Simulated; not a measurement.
# Li3Ag2Sn2, a composed functional: a self-consistent calculation at fixed positions

Program: an electronic-structure code (development build), plane waves with its own PAW datasets. The cell is a crystal's, with a point defect. It was generated, and needn't be a real material.

## Input

Lengths are in Å, energies in eV and positions fractional. Keys for the starting density, mixing and convergence are left out.

```yaml
crystal:
  lattice:
    - [-3.384991, 6.697269, 3.294768]
    - [3.37637, -0.039327, 3.364801]
    - [3.345589, 3.333207, -0.008547]
  atoms:
    - { symbol: Li, position: [0.301765, 0.779329, 0.530428] }
    - { symbol: Li, position: [0.750815, 0.303773, 0.45321] }
    - { symbol: Ag, position: [0.350275, 0.154379, 0.724512] }
    - { symbol: Ag, position: [0.897929, 0.626977, 0.689373] }
    - { symbol: Li, position: [0.639152, 0.944932, 0.193935] }
    - { symbol: Sn, position: [0.970089, 0.011618, 0.996058] }
    - { symbol: Sn, position: [0.500053, 0.489604, 0.047056] }
kpoints:
  mp_grid: { grid: [3, 5, 5], shift: [0.5, 0.0, 0.5] }
magnetization:
  spin_polarized: false
scf:
  occupations: { method: fermi_dirac }
  lower_state_search: "off"
hamiltonian:
  pseudopotentials: { kind: paw }
  xc: { exchange: r2scan, correlation: pbe }
basis:
  ecutwfc: 500
```

## Result

- Free energy: -27899.4819 eV per cell, -3985.6403 eV per atom (its zero depends on the PAW datasets)
- Energy extrapolated to zero smearing: -27899.4246 eV per cell
- Valence electrons: 75
- k-points at the start of the run: 38
- Spin: not polarised

Electrons near each atom are the smooth valence density's integral over a sphere (radii in Å: Li 1.40, Ag 1.40, Sn 1.40). The spheres may overlap, only waves up to 11 Å⁻¹ are summed, and the values aren't ionic charges.

| Atom | Electrons |
|---|---|
| Li 1 | 2.62 |
| Li 2 | 2.55 |
| Ag 3 | 18.07 |
| Ag 4 | 18.09 |
| Li 5 | 2.77 |
| Sn 6 | 12.22 |
| Sn 7 | 12.22 |

Long-wave Fourier components of the smooth valence density, as its integral over the cell times exp(-iG·r), in electrons:

| h k l | d, Å | Re | Im |
|---|---|---|---|
| 1 0 0 | 7.721 | 0.98 | 0.84 |
| 0 1 0 | 4.070 | -0.34 | -2.27 |
| 0 1 1 | 4.045 | 5.72 | -3.01 |
| 1 0 1 | 4.042 | 3.51 | 7.77 |
| 1 -1 0 | 3.915 | 17.7 | -25.1 |
| 0 0 1 | 3.867 | 8.11 | 23.3 |
| 2 0 0 | 3.861 | 14.5 | 30.8 |
| 1 1 1 | 3.854 | 21.2 | -26.2 |
| 1 -1 -1 | 3.363 | -6.06 | 8.57 |
| 1 1 0 | 3.351 | -7.56 | 3.49 |
| 2 0 1 | 3.350 | -7.80 | -7.84 |
| 2 -1 0 | 3.106 | -6.37 | -5.08 |
| 1 0 -1 | 3.070 | -7.54 | -4.78 |
| 2 1 1 | 3.056 | -1.81 | 0.61 |

This state isn't known to be the ground state.
